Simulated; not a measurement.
# K2PtCl6, r2SCAN: a self-consistent calculation at fixed positions

Program: an electronic-structure code (development build), plane waves with its own PAW datasets. The cell is disordered. It was generated, and needn't be a real material.

## Input

Lengths are in Å, energies in eV and positions fractional. Keys for the starting density, mixing and convergence are left out.

```yaml
crystal:
  lattice:
    - [6.113244, -0.103951, 1.079925]
    - [-0.024655, 6.211252, -0.870142]
    - [-1.525174, -1.297635, 6.677227]
  atoms:
    - { symbol: K, position: [0.951315, 0.362509, 0.858346] }
    - { symbol: K, position: [0.774366, 0.042771, 0.269496] }
    - { symbol: Pt, position: [0.546207, 0.574094, 0.367629] }
    - { symbol: Cl, position: [0.462188, 0.319265, 0.628036] }
    - { symbol: Cl, position: [0.749638, 0.834571, 0.751054] }
    - { symbol: Cl, position: [0.461297, 0.190077, 0.94322] }
    - { symbol: Cl, position: [0.439025, 0.625289, 0.982139] }
    - { symbol: Cl, position: [0.274761, 0.178561, 0.264628] }
    - { symbol: Cl, position: [0.146314, 0.885124, 0.911721] }
kpoints:
  mp_grid: { grid: [3, 3, 3], shift: [0.0, 0.0, 0.0] }
magnetization:
  spin_polarized: false
scf:
  occupations: { method: fermi_dirac }
  lower_state_search: "off"
hamiltonian:
  pseudopotentials: { kind: paw }
  xc: r2scan
basis:
  ecutwfc: 500
```

## Result

- Free energy: -22124.9833 eV per cell, -2458.3315 eV per atom (its zero depends on the PAW datasets)
- Energy extrapolated to zero smearing: -22124.8882 eV per cell
- Valence electrons: 78
- k-points at the start of the run: 14
- Spin: not polarised

Electrons near each atom are the smooth valence density's integral over a sphere (radii in Å: K 1.40, Pt 1.40, Cl 1.28). The spheres may overlap, only waves up to 11 Å⁻¹ are summed, and the values aren't ionic charges.

| Atom | Electrons |
|---|---|
| K 1 | 7.79 |
| K 2 | 7.81 |
| Pt 3 | 16.53 |
| Cl 4 | 6.10 |
| Cl 5 | 6.10 |
| Cl 6 | 6.14 |
| Cl 7 | 6.11 |
| Cl 8 | 6.13 |
| Cl 9 | 6.11 |

Long-wave Fourier components of the smooth valence density, as the integral over the cell of the density times exp(-iG·r), in electrons:

| h k l | d, Å | Re | Im |
|---|---|---|---|
| 0 0 1 | 6.600 | 5.23 | -3.04 |
| 1 0 0 | 6.190 | -21.4 | 4.42 |
| 0 1 0 | 5.938 | -6.14 | -3.36 |
| 0 1 -1 | 5.343 | 7.95 | -2.42 |
| 1 0 -1 | 4.664 | 8.61 | -18.3 |
| 1 -1 0 | 4.425 | 20.2 | 2.66 |
| 1 0 1 | 4.379 | 11.0 | 3.09 |
| 1 1 0 | 4.158 | 8.54 | -2.45 |
| 1 -1 1 | 4.054 | -6.96 | -12.4 |
| 1 1 -1 | 4.035 | 1.74 | 8.42 |
| 0 1 1 | 3.846 | 7.83 | -0.76 |
| 1 -1 -1 | 3.386 | -17.7 | 8.74 |
| 0 1 -2 | 3.378 | -3.10 | 11.1 |
| 0 0 2 | 3.300 | -6.98 | 22.2 |

This state isn't known to be the ground state.
